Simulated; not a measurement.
# F3RbCa, RPBE: a self-consistent calculation at fixed positions

Program: an electronic-structure code (development build), plane waves with its own PAW datasets. The cell matches entry 1530112 of the Crystallography Open Database, at 0.980 times its volume per atom.

## Input

Lengths are in Å, energies in eV and positions fractional. Keys for the starting density, mixing and convergence are left out.

```yaml
crystal:
  lattice:
    - [4.41463254, 0.0, 0.0]
    - [0.0, 4.41463254, 0.0]
    - [0.0, 0.0, 4.41463254]
  atoms:
    - { symbol: F, position: [0.0, 0.5, 0.5] }
    - { symbol: F, position: [0.5, 0.0, 0.5] }
    - { symbol: F, position: [0.5, 0.5, 0.0] }
    - { symbol: Rb, position: [0.0, 0.0, 0.0] }
    - { symbol: Ca, position: [0.5, 0.5, 0.5] }
kpoints:
  mp_grid: { grid: [4, 4, 4], shift: [0.0, 0.0, 0.0] }
magnetization:
  spin_polarized: false
scf:
  occupations: { method: fermi_dirac }
  lower_state_search: "off"
hamiltonian:
  pseudopotentials: { kind: paw }
  xc: rpbe
basis:
  ecutwfc: 420
```

## Result

- Free energy: -7535.2772 eV per cell, -1507.0554 eV per atom (its zero depends on the PAW datasets)
- Energy extrapolated to zero smearing: -7535.2772 eV per cell
- Valence electrons: 40
- k-points at the start of the run: 10
- Spin: not polarised

Electrons near each atom are the smooth valence density's integral over a sphere (radii in Å: F 0.96, Rb 1.40, Ca 1.40). The spheres may overlap, only waves up to 11 Å⁻¹ are summed, and the values aren't ionic charges.

| Atom | Electrons |
|---|---|
| F 1 | 6.74 |
| F 2 | 6.74 |
| F 3 | 6.74 |
| Rb 4 | 7.47 |
| Ca 5 | 8.77 |

Long-wave Fourier components of the smooth valence density, as the integral over the cell of the density times exp(-iG·r), in electrons:

| h k l | d, Å | Re | Im |
|---|---|---|---|
| 0 0 1 | 4.415 | -7.67 | 0.00 |
| 0 1 0 | 4.415 | -7.67 | 0.00 |
| 1 0 0 | 4.415 | -7.67 | 0.00 |
| 0 1 1 | 3.122 | 4.57 | 0.00 |
| 0 1 -1 | 3.122 | 4.57 | 0.00 |
| 1 0 1 | 3.122 | 4.57 | 0.00 |
| 1 0 -1 | 3.122 | 4.57 | 0.00 |
| 1 1 0 | 3.122 | 4.57 | 0.00 |
| 1 -1 0 | 3.122 | 4.57 | 0.00 |
| 1 1 1 | 2.549 | 13.4 | 0.00 |
| 1 1 -1 | 2.549 | 13.4 | 0.00 |
| 1 -1 1 | 2.549 | 13.4 | 0.00 |
| 1 -1 -1 | 2.549 | 13.4 | 0.00 |
| 0 0 2 | 2.207 | 19.9 | 0.00 |

This state isn't known to be the ground state.
